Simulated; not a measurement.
# Ca15O16, PBE: a self-consistent calculation at fixed positions

Program: an electronic-structure code (development build), plane waves with its own PAW datasets. The cell is a crystal's, with a point defect. It was generated, and needn't be a real material.

## Input

Lengths are in Å, energies in eV and positions fractional. Keys for the starting density, mixing and convergence are left out.

```yaml
crystal:
  lattice:
    - [-4.78049067, 4.78049067, 4.78049067]
    - [4.78049067, -4.78049067, 4.78049067]
    - [4.78049067, 4.78049067, -4.78049067]
  atoms:
    - { symbol: Ca, position: [0.0, 0.25, 0.75] }
    - { symbol: Ca, position: [0.0, 0.5, 0.5] }
    - { symbol: Ca, position: [0.0, 0.75, 0.25] }
    - { symbol: Ca, position: [0.25, 0.0, 0.75] }
    - { symbol: Ca, position: [0.25, 0.25, 0.5] }
    - { symbol: Ca, position: [0.25, 0.5, 0.25] }
    - { symbol: Ca, position: [0.25, 0.75, 0.0] }
    - { symbol: Ca, position: [0.5, 0.0, 0.5] }
    - { symbol: Ca, position: [0.5, 0.25, 0.25] }
    - { symbol: Ca, position: [0.5, 0.5, 0.0] }
    - { symbol: Ca, position: [0.5, 0.75, 0.75] }
    - { symbol: Ca, position: [0.75, 0.0, 0.25] }
    - { symbol: Ca, position: [0.75, 0.25, 0.0] }
    - { symbol: Ca, position: [0.75, 0.5, 0.75] }
    - { symbol: Ca, position: [0.75, 0.75, 0.5] }
    - { symbol: O, position: [0.5, 0.5, 0.5] }
    - { symbol: O, position: [0.5, 0.75, 0.25] }
    - { symbol: O, position: [0.5, 0.0, 0.0] }
    - { symbol: O, position: [0.5, 0.25, 0.75] }
    - { symbol: O, position: [0.75, 0.5, 0.25] }
    - { symbol: O, position: [0.739400409, 0.739400409, 0.0], spin: 0.3333 }
    - { symbol: O, position: [0.739400409, 0.0, 0.739400409], spin: 0.3333 }
    - { symbol: O, position: [0.75, 0.25, 0.5] }
    - { symbol: O, position: [0.0, 0.5, 0.0] }
    - { symbol: O, position: [0.0, 0.739400409, 0.739400409], spin: 0.3333 }
    - { symbol: O, position: [0.0, 0.0, 0.5] }
    - { symbol: O, position: [0.0, 0.260599591, 0.260599591], spin: 0.3333 }
    - { symbol: O, position: [0.25, 0.5, 0.75] }
    - { symbol: O, position: [0.25, 0.75, 0.5] }
    - { symbol: O, position: [0.260599591, 0.0, 0.260599591], spin: 0.3333 }
    - { symbol: O, position: [0.260599591, 0.260599591, 0.0], spin: 0.3333 }
kpoints:
  mp_grid: { grid: [3, 3, 3], shift: [0.0, 0.0, 0.0] }
magnetization:
  spin_polarized: true
scf:
  occupations: { method: gaussian, width: 0.0839 }
hamiltonian:
  pseudopotentials: { kind: paw }
  xc: pbe
basis:
  ecutwfc: 420
```

## Result

- Free energy: -36378.2366 eV per cell, -1173.4915 eV per atom (its zero depends on the PAW datasets)
- Energy extrapolated to zero smearing: -36378.2242 eV per cell
- Valence electrons: 246
- k-points at the start of the run: 4
- Spin: collinear

Electrons near each atom are the smooth valence density's integral over a sphere (radii in Å: Ca 1.40, O 0.95). The spheres may overlap, only waves up to 11 Å⁻¹ are summed, and the values aren't ionic charges. The spin moments are the program's own, from other spheres that don't overlap.

| Atom | Electrons | Spin moment, μB |
|---|---|---|
| Ca 1 | 8.67 | 0.00 |
| Ca 2 | 8.76 | 0.00 |
| Ca 3 | 8.67 | 0.00 |
| Ca 4 | 8.67 | 0.00 |
| Ca 5 | 8.67 | 0.00 |
| Ca 6 | 8.67 | 0.00 |
| Ca 7 | 8.67 | 0.00 |
| Ca 8 | 8.76 | 0.00 |
| Ca 9 | 8.67 | 0.00 |
| Ca 10 | 8.76 | 0.00 |
| Ca 11 | 8.67 | 0.00 |
| Ca 12 | 8.67 | 0.00 |
| Ca 13 | 8.67 | 0.00 |
| Ca 14 | 8.67 | 0.00 |
| Ca 15 | 8.67 | 0.00 |
| O 16 | 5.67 | 0.01 |
| O 17 | 5.67 | 0.04 |
| O 18 | 5.67 | 0.01 |
| O 19 | 5.67 | 0.04 |
| O 20 | 5.67 | 0.04 |
| O 21 | 5.60 | 0.26 |
| O 22 | 5.60 | 0.26 |
| O 23 | 5.67 | 0.04 |
| O 24 | 5.67 | 0.01 |
| O 25 | 5.60 | 0.26 |
| O 26 | 5.67 | 0.01 |
| O 27 | 5.60 | 0.26 |
| O 28 | 5.67 | 0.04 |
| O 29 | 5.67 | 0.04 |
| O 30 | 5.60 | 0.26 |
| O 31 | 5.60 | 0.26 |

Long-wave Fourier components of the smooth valence density, as the integral over the cell of the density times exp(-iG·r), in electrons:

| h k l | d, Å | Re | Im |
|---|---|---|---|
| 0 0 1 | 6.761 | -10.1 | 0.00 |
| 0 1 0 | 6.761 | -10.1 | 0.00 |
| 0 1 -1 | 6.761 | -10.1 | 0.00 |
| 1 0 0 | 6.761 | -10.1 | 0.00 |
| 1 0 -1 | 6.761 | -10.1 | 0.00 |
| 1 -1 0 | 6.761 | -10.1 | 0.00 |
| 1 1 -1 | 4.780 | -7.48 | 0.00 |
| 1 -1 1 | 4.780 | -7.48 | 0.00 |
| 1 -1 -1 | 4.780 | -7.48 | 0.00 |
| 0 1 1 | 3.903 | -8.03 | 0.00 |
| 0 1 -2 | 3.903 | -8.03 | 0.00 |
| 0 2 -1 | 3.903 | -8.03 | 0.00 |
| 1 0 1 | 3.903 | -8.03 | 0.00 |
| 1 0 -2 | 3.903 | -8.03 | 0.00 |

This state isn't known to be the ground state.
